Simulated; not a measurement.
# PdMn3N, HSE06: a self-consistent calculation at fixed positions

Program: an electronic-structure code (development build), plane waves with its own PAW datasets. The cell is strained, with displaced atoms. It was generated, and needn't be a real material.

## Input

Lengths are in Å, energies in eV and positions fractional. Keys for the starting density, mixing and convergence are left out.

```yaml
crystal:
  lattice:
    - [4.055509, 0.041352, -0.078941]
    - [0.041352, 4.042018, -0.033435]
    - [-0.078941, -0.033435, 4.128347]
  atoms:
    - { symbol: Pd, position: [0.999413, 0.980086, 0.011222], spin: 1.0 }
    - { symbol: Mn, position: [0.997311, 0.519539, 0.506218], spin: 4.5 }
    - { symbol: Mn, position: [0.474562, 0.009423, 0.490111], spin: 4.5 }
    - { symbol: Mn, position: [0.496052, 0.501738, 0.010595], spin: 4.5 }
    - { symbol: "N", position: [0.501761, 0.534341, 0.515718], spin: 0.0 }
kpoints:
  mp_grid: { grid: [3, 3, 3], shift: [0, 0, 0] }
magnetization:
  spin_polarized: true
scf:
  occupations: { method: fermi_dirac }
hamiltonian:
  pseudopotentials: { kind: paw }
  xc: hse06
basis:
  ecutwfc: 420
```

## Result

The hybrid ran on the mesh above. Its free energy and density were then corrected to a 5×5×4 mesh, by adding the change that a PBE run showed between the two meshes.

- Free energy: -19055.6643 eV per cell, -3811.1329 eV per atom (its zero depends on the PAW datasets)
- Valence electrons: 68
- k-points at the start of the run: 14
- Spin: collinear
- Total spin moment of the cell: about 3.9 μB

Electrons near each atom are the smooth valence density's integral over a sphere (radii in Å: Pd 1.40, Mn 1.40, N 1.02). The spheres may overlap, only waves up to 11 Å⁻¹ are summed, and the values aren't ionic charges. The spin moments are the program's own, from other spheres that don't overlap.

| Atom | Electrons | Spin moment, μB |
|---|---|---|
| Pd 1 | 17.39 | 0.05 |
| Mn 2 | 14.47 | 3.63 |
| Mn 3 | 14.50 | -3.54 |
| Mn 4 | 14.38 | 3.71 |
| N 5 | 5.08 | -0.06 |

Long-wave Fourier components of the smooth valence density, as its integral over the cell times exp(-iG·r), in electrons:

| h k l | d, Å | Re | Im |
|---|---|---|---|
| 0 0 1 | 4.126 | -1.90 | -1.70 |
| 1 0 0 | 4.053 | -1.73 | -1.92 |
| 0 1 0 | 4.041 | -1.86 | 3.54 |
| 1 0 -1 | 2.948 | 4.65 | 0.64 |
| 0 1 -1 | 2.910 | 4.42 | 1.65 |
| 1 1 0 | 2.890 | 4.48 | 0.88 |
| 0 1 1 | 2.864 | 4.23 | -1.30 |
| 1 0 1 | 2.837 | 4.17 | 1.71 |
| 1 -1 0 | 2.833 | 4.61 | -3.89 |
| 1 1 -1 | 2.412 | 33.1 | 2.69 |
| 1 -1 -1 | 2.353 | 32.4 | 2.52 |
| 1 1 1 | 2.325 | 32.2 | 1.07 |
| 1 -1 1 | 2.319 | 31.6 | 0.97 |
| 0 0 2 | 2.063 | 33.0 | -2.21 |

This state isn't known to be the ground state.
